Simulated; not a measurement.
# C8H10, a composed functional: a self-consistent calculation at fixed positions

Program: an electronic-structure code (development build), plane waves with its own PAW datasets. The system is an isolated atom, molecule or cluster in a periodic box.

## Input

Lengths are in Å, energies in eV and positions fractional. Keys for the starting density, mixing and convergence are left out.

```yaml
crystal:
  lattice:
    - [14.02945, 0.0, 0.0]
    - [0.0, 13.007441, 0.0]
    - [0.0, 0.0, 11.79439]
  atoms:
    - { symbol: C, position: [0.496618877, 0.631574339, 0.522174684] }
    - { symbol: C, position: [0.420721509, 0.628030223, 0.475842208] }
    - { symbol: C, position: [0.326113277, 0.620813304, 0.412045592] }
    - { symbol: C, position: [0.593966271, 0.631961085, 0.585459869] }
    - { symbol: C, position: [0.650427142, 0.537319111, 0.548667142] }
    - { symbol: C, position: [0.599838655, 0.439565906, 0.582224864] }
    - { symbol: C, position: [0.671153325, 0.539426017, 0.42302435] }
    - { symbol: C, position: [0.556962992, 0.367175114, 0.608148558] }
    - { symbol: H, position: [0.276330158, 0.672426521, 0.451311688] }
    - { symbol: H, position: [0.300459209, 0.545189161, 0.420069986] }
    - { symbol: H, position: [0.335415545, 0.641279851, 0.328695254] }
    - { symbol: H, position: [0.630728647, 0.701958262, 0.559630265] }
    - { symbol: H, position: [0.582342159, 0.630852204, 0.671304746] }
    - { symbol: H, position: [0.718818929, 0.542946983, 0.594110731] }
    - { symbol: H, position: [0.607973013, 0.515600783, 0.378813238] }
    - { symbol: H, position: [0.723669842, 0.486019584, 0.403160254] }
    - { symbol: H, position: [0.688848571, 0.615388436, 0.396029599] }
    - { symbol: H, position: [0.5191582, 0.298041738, 0.632158501] }
kpoints:
  mp_grid: { grid: [1, 1, 1], shift: [0.0, 0.0, 0.0] }
magnetization:
  spin_polarized: false
scf:
  occupations: { method: gaussian, width: 0.0223 }
  lower_state_search: "off"
hamiltonian:
  pseudopotentials: { kind: paw }
  xc:
    exchange: { pbe: { weight: 1.0, kappa: 1.114, mu: 0.1463 } }
    correlation: pbesol
basis:
  ecutwfc: 420
```

## Result

- Free energy: -2141.2458 eV per cell, -118.9581 eV per atom (its zero depends on the PAW datasets)
- Energy extrapolated to zero smearing: -2141.2458 eV per cell
- Valence electrons: 42
- k-points at the start of the run: 1
- Spin: not polarised

Electrons near each atom are the smooth valence density's integral over a sphere (radii in Å: C 1.06, H 0.66). The spheres may overlap, only waves up to 11 Å⁻¹ are summed, and the values aren't ionic charges.

| Atom | Electrons |
|---|---|
| C 1 | 4.52 |
| C 2 | 4.54 |
| C 3 | 4.72 |
| C 4 | 4.65 |
| C 5 | 4.68 |
| C 6 | 4.68 |
| C 7 | 4.76 |
| C 8 | 4.64 |
| H 9 | 0.89 |
| H 10 | 0.92 |
| H 11 | 0.95 |
| H 12 | 0.87 |
| H 13 | 0.96 |
| H 14 | 0.87 |
| H 15 | 0.89 |
| H 16 | 0.94 |
| H 17 | 0.90 |
| H 18 | 0.84 |

Long-wave Fourier components of the smooth valence density, as its integral over the cell times exp(-iG·r), in electrons:

| h k l | d, Å | Re | Im |
|---|---|---|---|
| 1 0 0 | 14.029 | -28.4 | 9.03 |
| 0 1 0 | 13.007 | -31.4 | 12.2 |
| 0 0 1 | 11.794 | -35.1 | 2.66 |
| 1 1 0 | 9.539 | 23.1 | -15.9 |
| 1 -1 0 | 9.539 | 18.0 | -1.47 |
| 1 0 1 | 9.028 | 18.2 | -12.0 |
| 1 0 -1 | 9.028 | 29.3 | -2.83 |
| 0 1 1 | 8.737 | 29.9 | -12.1 |
| 0 1 -1 | 8.737 | 22.8 | -9.62 |
| 1 1 1 | 7.417 | -17.8 | 14.7 |
| 1 1 -1 | 7.417 | -20.8 | 13.1 |
| 1 -1 1 | 7.417 | -9.64 | 5.30 |
| 1 -1 -1 | 7.417 | -20.9 | -4.35 |
| 2 0 0 | 7.015 | 2.86 | -11.9 |

This state isn't known to be the ground state.
